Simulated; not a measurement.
# Rh3Pb3, PBE: a self-consistent calculation at fixed positions

Program: an electronic-structure code (development build), plane waves with its own PAW datasets. The cell is strained, with displaced atoms. It was generated, and needn't be a real material.

## Input

Lengths are in Å, energies in eV and positions fractional. Keys for the starting density, mixing and convergence are left out.

```yaml
crystal:
  lattice:
    - [3.006873, 5.012756, 0.014691]
    - [-2.807418, 4.8976, 0.011037]
    - [0.00285, 0.011584, 4.531946]
  atoms:
    - { symbol: Rh, position: [0.492449, 0.484866, 0.008406] }
    - { symbol: Rh, position: [0.490618, 0.006867, 0.956956] }
    - { symbol: Rh, position: [0.961374, 0.551631, 0.028592] }
    - { symbol: Pb, position: [0.3517, 0.306449, 0.586906] }
    - { symbol: Pb, position: [0.649154, 0.683334, 0.418457] }
    - { symbol: Pb, position: [0.993594, 0.986303, 0.969903] }
kpoints:
  mp_grid: { grid: [4, 4, 4], shift: [0.0, 0.5, 0.5] }
magnetization:
  spin_polarized: false
scf:
  occupations: { method: fermi_dirac }
  lower_state_search: "off"
hamiltonian:
  pseudopotentials: { kind: paw }
  xc: pbe
basis:
  ecutwfc: 420
```

## Result

- Free energy: -54924.9842 eV per cell, -9154.1640 eV per atom (its zero depends on the PAW datasets)
- Energy extrapolated to zero smearing: -54924.9288 eV per cell
- Valence electrons: 93
- k-points at the start of the run: 32
- Spin: not polarised

Electrons near each atom are the smooth valence density's integral over a sphere (radii in Å: Rh 1.40, Pb 1.40). The spheres may overlap, only waves up to 11 Å⁻¹ are summed, and the values aren't ionic charges.

| Atom | Electrons |
|---|---|
| Rh 1 | 16.38 |
| Rh 2 | 16.63 |
| Rh 3 | 16.41 |
| Pb 4 | 12.43 |
| Pb 5 | 12.31 |
| Pb 6 | 12.05 |

Long-wave Fourier components of the smooth valence density, as its integral over the cell times exp(-iG·r), in electrons:

| h k l | d, Å | Re | Im |
|---|---|---|---|
| 1 0 0 | 5.102 | -16.9 | 2.40 |
| 1 1 0 | 4.952 | -14.9 | 4.00 |
| 0 1 0 | 4.927 | -10.9 | 3.25 |
| 0 0 1 | 4.532 | 33.0 | 2.72 |
| 1 0 1 | 3.394 | 12.4 | -1.45 |
| 1 0 -1 | 3.382 | -2.34 | 5.01 |
| 1 1 1 | 3.352 | -2.55 | 3.37 |
| 0 1 1 | 3.338 | 10.6 | 10.3 |
| 1 1 -1 | 3.335 | 11.3 | 4.24 |
| 0 1 -1 | 3.333 | -6.01 | -4.70 |
| 2 1 0 | 2.921 | 11.3 | -1.33 |
| 1 -1 0 | 2.905 | 12.3 | -8.08 |
| 1 2 0 | 2.822 | 9.69 | -3.86 |
| 2 0 0 | 2.551 | 28.9 | 6.83 |

This state isn't known to be the ground state.
